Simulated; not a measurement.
# Ru2F6, r2SCAN: a self-consistent calculation at fixed positions

Program: an electronic-structure code (development build), plane waves with its own PAW datasets. The cell is strained, with displaced atoms. It was generated, and needn't be a real material.

## Input

Lengths are in Å, energies in eV and positions fractional. Keys for the starting density, mixing and convergence are left out.

```yaml
crystal:
  lattice:
    - [-0.031335, -2.822768, 4.145846]
    - [2.402926, -1.659057, -4.181437]
    - [3.15383, 1.624469, 4.116605]
  atoms:
    - { symbol: Ru, position: [0.019816, 0.023949, 0.002175] }
    - { symbol: Ru, position: [0.494512, 0.503093, 0.51635] }
    - { symbol: F, position: [0.343535, 0.883811, 0.822729] }
    - { symbol: F, position: [0.164446, 0.319472, 0.77673] }
    - { symbol: F, position: [0.761904, 0.610259, 0.759543] }
    - { symbol: F, position: [0.544981, 0.042311, 0.260109] }
    - { symbol: F, position: [0.911675, 0.755508, 0.241109] }
    - { symbol: F, position: [0.284382, 0.398178, 0.219331] }
kpoints:
  mp_grid: { grid: [4, 4, 4], shift: [0.5, 0.0, 0.5] }
magnetization:
  spin_polarized: false
scf:
  occupations: { method: fermi_dirac, width: 0.0326 }
  lower_state_search: "off"
hamiltonian:
  pseudopotentials: { kind: paw }
  xc: r2scan
basis:
  ecutwfc: 500
```

## Result

- Free energy: -16635.0040 eV per cell, -2079.3755 eV per atom (its zero depends on the PAW datasets)
- Energy extrapolated to zero smearing: -16634.9846 eV per cell
- Valence electrons: 74
- k-points at the start of the run: 32
- Spin: not polarised

Electrons near each atom are the smooth valence density's integral over a sphere (radii in Å: Ru 1.40, F 0.96). The spheres may overlap, only waves up to 11 Å⁻¹ are summed, and the values aren't ionic charges.

| Atom | Electrons |
|---|---|
| Ru 1 | 15.56 |
| Ru 2 | 15.32 |
| F 3 | 6.82 |
| F 4 | 6.86 |
| F 5 | 6.73 |
| F 6 | 6.66 |
| F 7 | 6.72 |
| F 8 | 6.75 |

Long-wave Fourier components of the smooth valence density, as its integral over the cell times exp(-iG·r), in electrons:

| h k l | d, Å | Re | Im |
|---|---|---|---|
| 0 0 1 | 4.643 | 5.42 | 0.39 |
| 0 1 0 | 4.243 | -1.63 | 1.86 |
| 1 0 0 | 4.151 | -1.93 | -7.15 |
| 1 -1 1 | 4.150 | 0.00 | 0.88 |
| 1 -1 0 | 3.739 | 25.0 | -1.55 |
| 0 1 -1 | 3.696 | 23.0 | 4.62 |
| 1 0 1 | 3.693 | 23.9 | -3.58 |
| 0 1 1 | 2.766 | 16.4 | -5.59 |
| 1 0 -1 | 2.716 | 14.5 | -5.07 |
| 1 -1 2 | 2.698 | 14.0 | -4.37 |
| 1 -2 1 | 2.549 | 3.72 | 2.25 |
| 1 1 0 | 2.535 | -0.40 | 0.37 |
| 2 -1 1 | 2.508 | 4.06 | -0.69 |
| 1 -1 -1 | 2.372 | -0.51 | -0.48 |

This state isn't known to be the ground state.
